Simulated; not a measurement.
# GdGa2, a composed functional: a self-consistent calculation at fixed positions

Program: an electronic-structure code (development build), plane waves with its own PAW datasets. The cell matches entry 1522685 of the Crystallography Open Database, at 0.989 times its volume per atom.

## Input

Lengths are in Å, energies in eV and positions fractional. Keys for the starting density, mixing and convergence are left out.

```yaml
crystal:
  lattice:
    - [4.207472, 0.0, 0.0]
    - [-2.103736, 3.643782, 0.0]
    - [0.0, 0.0, 4.121788]
  atoms:
    - { symbol: Gd, position: [0.0, 0.0, 0.0] }
    - { symbol: Ga, position: [0.3333, 0.6667, 0.5] }
    - { symbol: Ga, position: [0.6666, 0.3333, 0.5] }
kpoints:
  mp_grid: { grid: [5, 5, 5], shift: [0.0, 0.0, 0.0] }
magnetization:
  spin_polarized: false
scf:
  occupations: { method: fermi_dirac }
  lower_state_search: "off"
hamiltonian:
  pseudopotentials: { kind: paw }
  xc: { exchange: { slater: 0.88, rpbe: 0.12 }, correlation: lyp }
basis:
  ecutwfc: 420
```

## Result

- Free energy: -16448.3104 eV per cell, -5482.7701 eV per atom (its zero depends on the PAW datasets)
- Energy extrapolated to zero smearing: -16447.8725 eV per cell
- Valence electrons: 44
- k-points at the start of the run: 27
- Spin: not polarised

Electrons near each atom are the smooth valence density's integral over a sphere (radii in Å: Gd 1.40, Ga 1.40). The spheres may overlap, only waves up to 11 Å⁻¹ are summed, and the values aren't ionic charges.

| Atom | Electrons |
|---|---|
| Gd 1 | 15.84 |
| Ga 2 | 12.36 |
| Ga 3 | 12.36 |

Long-wave Fourier components of the smooth valence density, as its integral over the cell times exp(-iG·r), in electrons:

| h k l | d, Å | Re | Im |
|---|---|---|---|
| 0 0 1 | 4.122 | -7.94 | 0.00 |
| 0 1 0 | 3.644 | 2.09 | 0.00 |
| 1 0 0 | 3.644 | 2.08 | 0.00 |
| 1 -1 0 | 3.644 | 2.08 | 0.00 |
| 0 1 1 | 2.730 | 18.2 | 0.00 |
| 0 1 -1 | 2.730 | 18.2 | 0.00 |
| 1 0 1 | 2.730 | 18.2 | 0.00 |
| 1 0 -1 | 2.730 | 18.2 | 0.00 |
| 1 -1 1 | 2.730 | 18.2 | 0.00 |
| 1 -1 -1 | 2.730 | 18.2 | 0.00 |
| 1 1 0 | 2.104 | 21.4 | 0.00 |
| 1 -2 0 | 2.104 | 21.4 | 0.00 |
| 2 -1 0 | 2.104 | 21.4 | 0.01 |
| 0 0 2 | 2.061 | 21.1 | 0.00 |

This state isn't known to be the ground state.
